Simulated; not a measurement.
# CrS2Li, LDA: a self-consistent calculation at fixed positions

Program: an electronic-structure code (development build), plane waves with its own PAW datasets. The cell is strained, with displaced atoms. It was generated, and needn't be a real material.

## Input

Lengths are in Å, energies in eV and positions fractional. Keys for the starting density, mixing and convergence are left out.

```yaml
crystal:
  lattice:
    - [1.671389, 2.908883, 0.006458]
    - [-1.691017, 2.920215, 0.02428]
    - [-0.031044, 0.030912, 5.926345]
  atoms:
    - { symbol: Cr, position: [0.995434, 0.988097, 0.005438], spin: 3, spin_axis: [1.0, 0.0, 0.0] }
    - { symbol: S, position: [0.318859, 0.304654, 0.207741] }
    - { symbol: S, position: [0.657917, 0.615088, 0.764761] }
    - { symbol: Li, position: [0.135851, 0.955569, 0.481981] }
kpoints:
  mp_grid: { grid: [6, 6, 3], shift: [0.0, 0.5, 0.0] }
magnetization:
  noncollinear: true
  spin_orbit: false
  spin_spiral: { q: [-0.303, 0.011, -0.064] }
scf:
  occupations: { method: fermi_dirac }
hamiltonian:
  pseudopotentials: { kind: paw }
  xc: lda
basis:
  ecutwfc: 420
```

## Result

- Free energy: -5267.4242 eV per cell, -1316.8561 eV per atom (its zero depends on the PAW datasets)
- Energy extrapolated to zero smearing: -5267.4195 eV per cell
- Valence electrons: 29
- k-points at the start of the run: 54
- Spin: spinor wavefunctions

Electrons near each atom are the smooth valence density's integral over a sphere (radii in Å: Cr 1.40, S 1.32, Li 1.40). The spheres may overlap, only waves up to 11 Å⁻¹ are summed, and the values aren't ionic charges. The spin moments are the program's own, under a smooth weight round each atom that overlaps its neighbours', so an atom can show some of a neighbour's spin and they needn't add up to the total. Each is in the spiral's frame at its atom.

| Atom | Electrons | Spin moment (x, y, z), μB |
|---|---|---|
| Cr 1 | 13.80 | 2.29, 0.00, 0.00 |
| S 2 | 5.61 | 0.08, 0.03, 0.00 |
| S 3 | 5.45 | 0.03, -0.02, 0.00 |
| Li 4 | 3.07 | 0.01, 0.00, 0.00 |

Long-wave Fourier components of the smooth valence density, as the integral over the cell of the density times exp(-iG·r), in electrons:

| h k l | d, Å | Re | Im |
|---|---|---|---|
| 0 0 1 | 5.926 | 11.6 | -0.54 |
| 0 0 2 | 2.963 | 6.27 | -1.07 |
| 0 1 0 | 2.921 | 8.21 | 0.46 |
| 1 1 0 | 2.914 | 8.52 | -0.80 |
| 1 0 0 | 2.904 | 7.96 | -1.34 |
| 0 1 1 | 2.635 | 3.40 | -1.60 |
| 1 1 1 | 2.626 | 9.93 | 2.68 |
| 1 0 -1 | 2.612 | 10.6 | 1.96 |
| 0 1 -1 | 2.605 | 9.55 | 1.10 |
| 1 1 -1 | 2.604 | 3.37 | 1.34 |
| 1 0 1 | 2.604 | 3.50 | 0.51 |
| 0 1 2 | 2.095 | 8.67 | 0.95 |
| 1 1 2 | 2.089 | 9.61 | 0.38 |
| 1 0 -2 | 2.078 | 8.98 | -0.81 |

This state isn't known to be the ground state.
